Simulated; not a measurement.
# YB2Ru3, BLYP: a self-consistent calculation at fixed positions

Program: an electronic-structure code (development build), plane waves with its own PAW datasets. The cell is a slab in vacuum. It was generated, and needn't be a real material.

## Input

Lengths are in Å, energies in eV and positions fractional. Keys for the starting density, mixing and convergence are left out.

```yaml
crystal:
  lattice:
    - [5.461705, 0.0, 0.0]
    - [-0.089854, 3.020383, 0.0]
    - [0.0, 0.0, 20.2152708]
  atoms:
    - { symbol: "Y", position: [0.570301, 0.918386, 0.57810189] }
    - { symbol: B, position: [0.572327, 0.964841, 0.42047421] }
    - { symbol: B, position: [0.059105, 0.952441, 0.50174775] }
    - { symbol: Ru, position: [0.821252, 0.460512, 0.45536117], spin: 2.0 }
    - { symbol: Ru, position: [0.308713, 0.501036, 0.46039231], spin: 2.0 }
    - { symbol: Ru, position: [0.061244, 0.424658, 0.57952579], spin: 2.0 }
kpoints:
  mp_grid: { grid: [4, 6, 1], shift: [0.5, 0.5, 0.0] }
magnetization:
  spin_polarized: true
scf:
  occupations: { method: fermi_dirac }
hamiltonian:
  pseudopotentials: { kind: paw }
  xc: blyp
efield:
  axis: 3
  dipole_correction: true
basis:
  ecutwfc: 420
```

## Result

- Free energy: -21849.5262 eV per cell, -3641.5877 eV per atom (its zero depends on the PAW datasets)
- Energy extrapolated to zero smearing: -21849.3972 eV per cell
- Valence electrons: 65
- k-points at the start of the run: 12
- Spin: collinear, with every site's spin moment under 0.01 μB

Electrons near each atom are the smooth valence density's integral over a sphere (radii in Å: Y 1.40, B 1.15, Ru 1.40). The spheres may overlap, only waves up to 11 Å⁻¹ are summed, and the values aren't ionic charges.

| Atom | Electrons |
|---|---|
| Y 1 | 8.94 |
| B 2 | 2.78 |
| B 3 | 3.17 |
| Ru 4 | 15.36 |
| Ru 5 | 15.32 |
| Ru 6 | 15.15 |

Long-wave Fourier components of the smooth valence density, as the integral over the cell of the density times exp(-iG·r), in electrons:

| h k l | d, Å | Re | Im |
|---|---|---|---|
| 0 0 1 | 20.215 | -59.4 | 2.97 |
| 0 0 2 | 10.108 | 44.4 | -3.54 |
| 0 0 3 | 6.738 | -24.9 | 0.61 |
| 1 0 0 | 5.459 | 6.17 | -1.80 |
| 1 0 1 | 5.271 | -4.08 | 4.90 |
| 1 0 -1 | 5.271 | -7.16 | -1.33 |
| 0 0 4 | 5.054 | 5.85 | 5.25 |
| 1 0 2 | 4.803 | 1.53 | -6.98 |
| 1 0 -2 | 4.803 | 6.73 | 3.48 |
| 1 0 3 | 4.242 | 0.81 | 7.41 |
| 1 0 -3 | 4.242 | -4.96 | -4.08 |
| 0 0 5 | 4.043 | 8.62 | -12.3 |
| 1 0 4 | 3.709 | -2.39 | -6.21 |
| 1 0 -4 | 3.709 | 2.36 | 3.13 |

This state isn't known to be the ground state.
